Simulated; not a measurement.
# Sb2Br2S2, a composed functional: a self-consistent calculation at fixed positions

Program: an electronic-structure code (development build), plane waves with its own PAW datasets. The cell is a known structure type with other elements put in, at an estimated volume. It was generated, and needn't be a real material. It carries a charge of -1 e.

## Input

Lengths are in Å, energies in eV and positions fractional. Keys for the starting density, mixing and convergence are left out.

```yaml
crystal:
  lattice:
    - [6.306437, 0.0, 0.0]
    - [0.0, 4.322389, 0.0]
    - [-0.204883, 0.0, 8.824608]
  atoms:
    - { symbol: Sb, position: [0.049, 0.25, 0.202] }
    - { symbol: Sb, position: [0.951, 0.75, 0.798] }
    - { symbol: Br, position: [0.737, 0.25, 0.027] }
    - { symbol: Br, position: [0.263, 0.75, 0.973] }
    - { symbol: S, position: [0.351, 0.25, 0.364] }
    - { symbol: S, position: [0.649, 0.75, 0.636] }
kpoints:
  mp_grid: { grid: [3, 4, 2], shift: [0.5, 0.0, 0.0] }
magnetization:
  spin_polarized: false
scf:
  occupations: { method: fermi_dirac }
  lower_state_search: "off"
hamiltonian:
  pseudopotentials: { kind: paw }
  xc: { exchange: { rpbe: 0.81, slater: 0.19 }, correlation: pbe }
total_charge: -1
basis:
  ecutwfc: 420
```

## Result

- Free energy: -20217.1804 eV per cell, -3369.5301 eV per atom (its zero depends on the PAW datasets)
- Energy extrapolated to zero smearing: -20217.1076 eV per cell
- Valence electrons: 57
- k-points at the start of the run: 12
- Spin: not polarised

Electrons near each atom are the smooth valence density's integral over a sphere (radii in Å: Sb 1.40, Br 1.40, S 1.32). The spheres may overlap, only waves up to 11 Å⁻¹ are summed, and the values aren't ionic charges.

| Atom | Electrons |
|---|---|
| Sb 1 | 13.08 |
| Sb 2 | 13.08 |
| Br 3 | 6.17 |
| Br 4 | 6.17 |
| S 5 | 5.19 |
| S 6 | 5.19 |

Long-wave Fourier components of the smooth valence density, as the integral over the cell of the density times exp(-iG·r), in electrons:

| h k l | d, Å | Re | Im |
|---|---|---|---|
| 0 0 1 | 8.825 | 13.4 | 0.00 |
| 1 0 0 | 6.305 | 17.5 | 0.00 |
| 1 0 -1 | 5.187 | 20.6 | 0.00 |
| 1 0 1 | 5.075 | -1.38 | 0.00 |
| 0 0 2 | 4.412 | -11.0 | 0.00 |
| 0 1 1 | 3.882 | -27.1 | 0.00 |
| 0 1 -1 | 3.882 | 27.1 | 0.00 |
| 1 0 -2 | 3.655 | -20.6 | 0.00 |
| 1 0 2 | 3.576 | -11.1 | 0.00 |
| 1 1 0 | 3.565 | -3.99 | 0.00 |
| 1 -1 0 | 3.565 | 3.99 | 0.00 |
| 1 1 -1 | 3.321 | 22.8 | 0.00 |
| 1 -1 -1 | 3.321 | -22.8 | 0.00 |
| 1 1 1 | 3.291 | -6.37 | 0.00 |

This state isn't known to be the ground state.
